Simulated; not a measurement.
# Eu4Zn4As6, PBE: a self-consistent calculation at fixed positions

Program: an electronic-structure code (development build), plane waves with its own PAW datasets. The cell is a known structure type with other elements put in, then strained and with its atoms displaced. It was generated, and needn't be a real material.

## Input

Lengths are in Å, energies in eV and positions fractional. Keys for the starting density, mixing and convergence are left out.

```yaml
crystal:
  lattice:
    - [0.005615, 4.178812, -0.047445]
    - [7.974916, -2.078759, 0.146606]
    - [-1.092011, 2.194689, -9.611409]
  atoms:
    - { symbol: Eu, position: [0.24636, 0.870275, 0.339501] }
    - { symbol: Eu, position: [0.770108, 0.139697, 0.667388] }
    - { symbol: Eu, position: [0.353105, 0.722265, 0.966435] }
    - { symbol: Eu, position: [0.591828, 0.242788, 0.043192] }
    - { symbol: Zn, position: [0.086601, 0.757525, 0.677481] }
    - { symbol: Zn, position: [0.971237, 0.22629, 0.314793] }
    - { symbol: Zn, position: [0.377124, 0.45852, 0.651764] }
    - { symbol: Zn, position: [0.590912, 0.526506, 0.353924] }
    - { symbol: As, position: [0.07513, 0.024351, 0.880502] }
    - { symbol: As, position: [0.925557, 0.985038, 0.111589] }
    - { symbol: As, position: [0.160017, 0.512914, 0.208342] }
    - { symbol: As, position: [0.826315, 0.490517, 0.796744] }
    - { symbol: As, position: [0.397711, 0.234927, 0.444293] }
    - { symbol: As, position: [0.618178, 0.783046, 0.552483] }
kpoints:
  mp_grid: { grid: [5, 3, 2], shift: [0.0, 0.5, 0.0] }
magnetization:
  spin_polarized: false
scf:
  occupations: { method: fermi_dirac }
  lower_state_search: "off"
hamiltonian:
  pseudopotentials: { kind: paw }
  xc: pbe
basis:
  ecutwfc: 420
```

## Result

- Free energy: -77462.6212 eV per cell, -5533.0444 eV per atom (its zero depends on the PAW datasets)
- Energy extrapolated to zero smearing: -77460.8750 eV per cell
- Valence electrons: 206
- k-points at the start of the run: 16
- Spin: not polarised

Electrons near each atom are the smooth valence density's integral over a sphere (radii in Å: Eu 1.40, Zn 1.40, As 1.40). The spheres may overlap, only waves up to 11 Å⁻¹ are summed, and the values aren't ionic charges.

| Atom | Electrons |
|---|---|
| Eu 1 | 14.75 |
| Eu 2 | 14.80 |
| Eu 3 | 14.74 |
| Eu 4 | 14.76 |
| Zn 5 | 11.40 |
| Zn 6 | 11.41 |
| Zn 7 | 11.29 |
| Zn 8 | 11.31 |
| As 9 | 14.24 |
| As 10 | 14.28 |
| As 11 | 14.21 |
| As 12 | 14.23 |
| As 13 | 14.30 |
| As 14 | 14.27 |

Long-wave Fourier components of the smooth valence density, as its integral over the cell times exp(-iG·r), in electrons:

| h k l | d, Å | Re | Im |
|---|---|---|---|
| 0 0 1 | 9.568 | -6.52 | -0.44 |
| 0 1 0 | 7.912 | 2.64 | -2.54 |
| 0 1 -1 | 6.524 | 17.8 | 0.67 |
| 0 1 1 | 5.745 | -0.12 | -1.54 |
| 0 0 2 | 4.784 | -7.33 | -0.08 |
| 0 1 -2 | 4.349 | 19.6 | 3.97 |
| 1 -1 1 | 3.992 | -4.75 | -3.50 |
| 1 0 0 | 3.966 | 2.02 | -6.47 |
| 0 2 0 | 3.956 | -3.32 | -4.57 |
| 1 0 1 | 3.949 | 1.45 | 1.00 |
| 1 -1 0 | 3.905 | 1.89 | 1.45 |
| 0 1 2 | 3.879 | 23.4 | 1.03 |
| 0 2 -1 | 3.834 | 12.0 | -8.54 |
| 0 2 1 | 3.500 | 28.4 | -8.87 |

This state isn't known to be the ground state.
